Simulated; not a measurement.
# As6Ga2, r2SCAN: a self-consistent calculation at fixed positions

Program: an electronic-structure code (development build), plane waves with its own PAW datasets. The cell is a known structure type with other elements put in, at an estimated volume. It was generated, and needn't be a real material.

## Input

Lengths are in Å, energies in eV and positions fractional. Keys for the starting density, mixing and convergence are left out.

```yaml
crystal:
  lattice:
    - [5.256298, 0.0, 0.0]
    - [0.0, 5.256298, 0.0]
    - [0.0, 0.0, 5.256298]
  atoms:
    - { symbol: As, position: [0.25, 0.0, 0.5] }
    - { symbol: As, position: [0.5, 0.75, 0.0] }
    - { symbol: As, position: [0.75, 0.0, 0.5] }
    - { symbol: As, position: [0.5, 0.25, 0.0] }
    - { symbol: As, position: [0.0, 0.5, 0.75] }
    - { symbol: As, position: [0.0, 0.5, 0.25] }
    - { symbol: Ga, position: [0.0, 0.0, 0.0] }
    - { symbol: Ga, position: [0.5, 0.5, 0.5] }
kpoints:
  mp_grid: { grid: [4, 4, 4], shift: [0.0, 0.0, 0.0] }
magnetization:
  spin_polarized: false
scf:
  occupations: { method: fermi_dirac }
  lower_state_search: "off"
hamiltonian:
  pseudopotentials: { kind: paw }
  xc: r2scan
basis:
  ecutwfc: 500
```

## Result

- Free energy: -36762.9678 eV per cell, -4595.3710 eV per atom (its zero depends on the PAW datasets)
- Energy extrapolated to zero smearing: -36762.8950 eV per cell
- Valence electrons: 116
- k-points at the start of the run: 10
- Spin: not polarised

Electrons near each atom are the smooth valence density's integral over a sphere (radii in Å: As 1.40, Ga 1.40). The spheres may overlap, only waves up to 11 Å⁻¹ are summed, and the values aren't ionic charges.

| Atom | Electrons |
|---|---|
| As 1 | 13.90 |
| As 2 | 13.90 |
| As 3 | 13.90 |
| As 4 | 13.90 |
| As 5 | 13.90 |
| As 6 | 13.90 |
| Ga 7 | 11.83 |
| Ga 8 | 11.83 |

Long-wave Fourier components of the smooth valence density, as its integral over the cell times exp(-iG·r), in electrons:

| h k l | d, Å | Re | Im |
|---|---|---|---|
| 0 1 1 | 3.717 | -2.52 | 0.00 |
| 0 1 -1 | 3.717 | -2.52 | 0.00 |
| 1 0 1 | 3.717 | -2.52 | 0.00 |
| 1 0 -1 | 3.717 | -2.52 | 0.00 |
| 1 1 0 | 3.717 | -2.52 | 0.00 |
| 1 -1 0 | 3.717 | -2.52 | 0.00 |
| 0 0 2 | 2.628 | 35.0 | 0.00 |
| 0 2 0 | 2.628 | 35.0 | 0.00 |
| 2 0 0 | 2.628 | 35.0 | 0.00 |
| 0 1 2 | 2.351 | 33.2 | 0.00 |
| 0 1 -2 | 2.351 | 33.2 | 0.00 |
| 0 2 1 | 2.351 | -33.2 | 0.00 |
| 0 2 -1 | 2.351 | -33.2 | 0.00 |
| 1 0 2 | 2.351 | -33.2 | 0.00 |

This state isn't known to be the ground state.
